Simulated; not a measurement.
# Zn2Sn2, r2SCAN0: a self-consistent calculation at fixed positions

Program: an electronic-structure code (development build), plane waves with its own PAW datasets. The cell is a known structure type with other elements put in, then strained and with its atoms displaced. It was generated, and needn't be a real material.

## Input

Lengths are in Å, energies in eV and positions fractional. Keys for the starting density, mixing and convergence are left out.

```yaml
crystal:
  lattice:
    - [2.138554, 3.729498, -0.005169]
    - [-2.178342, 3.752469, -0.049919]
    - [0.057278, -0.040709, 5.562178]
  atoms:
    - { symbol: Zn, position: [0.97935, 0.985212, 0.000791] }
    - { symbol: Zn, position: [0.040779, 0.996587, 0.49308] }
    - { symbol: Sn, position: [0.326188, 0.304883, 0.258881] }
    - { symbol: Sn, position: [0.670496, 0.65731, 0.748757] }
kpoints:
  mp_grid: { grid: [3, 3, 2], shift: [0, 0, 0] }
magnetization:
  spin_polarized: false
scf:
  occupations: { method: fermi_dirac }
hamiltonian:
  pseudopotentials: { kind: paw }
  xc: r2scan0
basis:
  ecutwfc: 500
```

## Result

The hybrid ran on the mesh above. Its free energy and density were then corrected to a 5×5×3 mesh, by adding the change that an r2SCAN run showed between the two meshes.

- Free energy: -18724.6241 eV per cell, -4681.1560 eV per atom (its zero depends on the PAW datasets)
- Valence electrons: 52
- k-points at the start of the run: 10
- Spin: not polarised

Electrons near each atom are the smooth valence density's integral over a sphere (radii in Å: Zn 1.40, Sn 1.40). The spheres may overlap, only waves up to 11 Å⁻¹ are summed, and the values aren't ionic charges.

| Atom | Electrons |
|---|---|
| Zn 1 | 11.24 |
| Zn 2 | 11.30 |
| Sn 3 | 12.17 |
| Sn 4 | 12.15 |

Long-wave Fourier components of the smooth valence density, as its integral over the cell times exp(-iG·r), in electrons:

| h k l | d, Å | Re | Im |
|---|---|---|---|
| 0 0 1 | 5.561 | -0.73 | -0.50 |
| 0 1 0 | 3.755 | 10.3 | 0.04 |
| 1 1 0 | 3.740 | 7.28 | -1.55 |
| 1 0 0 | 3.722 | 9.37 | -1.27 |
| 0 1 -1 | 3.149 | 15.2 | 3.23 |
| 1 1 -1 | 3.125 | -13.1 | 2.31 |
| 1 0 1 | 3.108 | -14.4 | 3.11 |
| 1 1 1 | 3.083 | 13.7 | 4.95 |
| 1 0 -1 | 3.078 | 15.2 | 4.20 |
| 0 1 1 | 3.076 | -14.5 | -1.18 |
| 0 0 2 | 2.780 | 0.96 | 1.36 |
| 0 1 -2 | 2.262 | 18.7 | 1.04 |
| 1 1 -2 | 2.247 | 20.9 | 0.76 |
| 1 0 2 | 2.239 | 20.1 | -0.55 |

This state isn't known to be the ground state.
